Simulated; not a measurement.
# KCd4P3, a composed functional: a self-consistent calculation at fixed positions

Program: an electronic-structure code (development build), plane waves with its own PAW datasets. The cell is strained, with displaced atoms. It was generated, and needn't be a real material.

## Input

Lengths are in Å, energies in eV and positions fractional. Keys for the starting density, mixing and convergence are left out.

```yaml
crystal:
  lattice:
    - [4.445236, 0.02242, -0.12612]
    - [-2.203202, 3.761095, -0.028653]
    - [-2.557815, 0.959332, 11.792652]
  atoms:
    - { symbol: K, position: [0.525299, 0.513905, 0.511185] }
    - { symbol: Cd, position: [0.075842, 0.902005, 0.260362] }
    - { symbol: Cd, position: [0.883399, 0.108245, 0.732412] }
    - { symbol: Cd, position: [0.303937, 0.698431, 0.88459] }
    - { symbol: Cd, position: [0.730725, 0.300582, 0.107535] }
    - { symbol: P, position: [0.255507, 0.752067, 0.683124] }
    - { symbol: P, position: [0.739299, 0.233775, 0.316567] }
    - { symbol: P, position: [0.058026, 0.03838, 0.008856] }
kpoints:
  mp_grid: { grid: [5, 5, 2], shift: [0.5, 0.0, 0.5] }
magnetization:
  spin_polarized: false
scf:
  occupations: { method: fermi_dirac }
  lower_state_search: "off"
hamiltonian:
  pseudopotentials: { kind: paw }
  xc: { exchange: pbe, correlation: lda }
basis:
  ecutwfc: 420
```

## Result

- Free energy: -37108.8681 eV per cell, -4638.6085 eV per atom (its zero depends on the PAW datasets)
- Energy extrapolated to zero smearing: -37108.8662 eV per cell
- Valence electrons: 104
- k-points at the start of the run: 25
- Spin: not polarised

Electrons near each atom are the smooth valence density's integral over a sphere (radii in Å: K 1.40, Cd 1.40, P 1.39). The spheres may overlap, only waves up to 11 Å⁻¹ are summed, and the values aren't ionic charges.

| Atom | Electrons |
|---|---|
| K 1 | 7.86 |
| Cd 2 | 18.81 |
| Cd 3 | 18.86 |
| Cd 4 | 18.78 |
| Cd 5 | 18.78 |
| P 6 | 4.71 |
| P 7 | 4.55 |
| P 8 | 4.39 |

Long-wave Fourier components of the smooth valence density, as its integral over the cell times exp(-iG·r), in electrons:

| h k l | d, Å | Re | Im |
|---|---|---|---|
| 0 0 1 | 11.736 | 18.6 | 0.95 |
| 0 0 2 | 5.868 | -23.0 | -2.74 |
| 0 0 3 | 3.912 | -5.20 | 0.24 |
| 1 0 -1 | 3.810 | -5.70 | 3.43 |
| 1 -1 -1 | 3.800 | 17.3 | 4.93 |
| 1 0 0 | 3.786 | 14.5 | 3.93 |
| 0 1 0 | 3.767 | 11.7 | -0.93 |
| 1 -1 0 | 3.707 | -13.1 | 3.81 |
| 0 1 1 | 3.649 | -6.31 | -2.80 |
| 1 -1 -2 | 3.530 | 8.55 | -3.12 |
| 0 1 -1 | 3.527 | 3.82 | 0.47 |
| 1 0 -2 | 3.480 | -55.1 | 1.96 |
| 1 0 1 | 3.427 | 6.90 | -6.07 |
| 1 -1 1 | 3.318 | -57.0 | -2.28 |

This state isn't known to be the ground state.
